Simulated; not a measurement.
# Sb2P2O10, a composed functional: a self-consistent calculation at fixed positions

Program: an electronic-structure code (development build), plane waves with its own PAW datasets. The cell is a slab in vacuum. It was generated, and needn't be a real material.

## Input

Lengths are in Å, energies in eV and positions fractional. Keys for the starting density, mixing and convergence are left out.

```yaml
crystal:
  lattice:
    - [5.115344, 0.0, 0.0]
    - [1.697791, 6.58519, 0.0]
    - [0.0, 0.0, 14.087558]
  atoms:
    - { symbol: Sb, position: [0.861007, 0.124339, 0.177821] }
    - { symbol: Sb, position: [0.848643, 0.63046, 0.176133] }
    - { symbol: P, position: [0.430246, 0.99272, 0.2881] }
    - { symbol: P, position: [0.294053, 0.297902, 0.065866] }
    - { symbol: O, position: [0.216405, 0.465364, 0.126056] }
    - { symbol: O, position: [0.077043, 0.181123, 0.058415] }
    - { symbol: O, position: [0.519786, 0.802238, 0.227173] }
    - { symbol: O, position: [0.630444, 0.110679, 0.282683] }
    - { symbol: O, position: [0.718222, 0.630341, 0.049478] }
    - { symbol: O, position: [0.154998, 0.107537, 0.259093] }
    - { symbol: O, position: [0.018369, 0.664507, 0.302649] }
    - { symbol: O, position: [0.549998, 0.179885, 0.083039] }
    - { symbol: O, position: [0.98316, 0.86738, 0.145053] }
    - { symbol: O, position: [0.739453, 0.425861, 0.198592] }
kpoints:
  mp_grid: { grid: [4, 3, 1], shift: [0.5, 0.5, 0.0] }
magnetization:
  spin_polarized: false
scf:
  occupations: { method: fermi_dirac }
  lower_state_search: "off"
hamiltonian:
  pseudopotentials: { kind: paw }
  xc: { exchange: rpbe, correlation: pbe }
basis:
  ecutwfc: 420
```

## Result

- Free energy: -20180.6056 eV per cell, -1441.4718 eV per atom (its zero depends on the PAW datasets)
- Energy extrapolated to zero smearing: -20180.4274 eV per cell
- Valence electrons: 100
- k-points at the start of the run: 6
- Spin: not polarised

Electrons near each atom are the smooth valence density's integral over a sphere (radii in Å: Sb 1.40, P 1.39, O 0.95). The spheres may overlap, only waves up to 11 Å⁻¹ are summed, and the values aren't ionic charges.

| Atom | Electrons |
|---|---|
| Sb 1 | 14.37 |
| Sb 2 | 14.85 |
| P 3 | 9.06 |
| P 4 | 10.06 |
| O 5 | 6.08 |
| O 6 | 5.90 |
| O 7 | 5.98 |
| O 8 | 6.07 |
| O 9 | 5.53 |
| O 10 | 6.06 |
| O 11 | 5.44 |
| O 12 | 6.11 |
| O 13 | 5.90 |
| O 14 | 6.01 |

Long-wave Fourier components of the smooth valence density, as the integral over the cell of the density times exp(-iG·r), in electrons:

| h k l | d, Å | Re | Im |
|---|---|---|---|
| 0 0 1 | 14.088 | 39.3 | -77.0 |
| 0 0 2 | 7.044 | -31.8 | -43.7 |
| 0 1 0 | 6.585 | 4.59 | -5.29 |
| 0 1 1 | 5.966 | -5.19 | -13.0 |
| 0 1 -1 | 5.966 | -3.07 | -0.94 |
| 1 0 0 | 4.953 | 14.8 | 18.9 |
| 0 1 2 | 4.810 | -13.5 | -0.86 |
| 0 1 -2 | 4.810 | -2.64 | -11.1 |
| 0 0 3 | 4.696 | -20.6 | 3.92 |
| 1 0 1 | 4.673 | 23.6 | -4.24 |
| 1 0 -1 | 4.673 | -9.43 | 20.3 |
| 1 1 0 | 4.540 | -10.4 | -0.12 |
| 1 1 1 | 4.321 | -2.96 | 4.33 |
| 1 1 -1 | 4.321 | -4.23 | -7.75 |

This state isn't known to be the ground state.
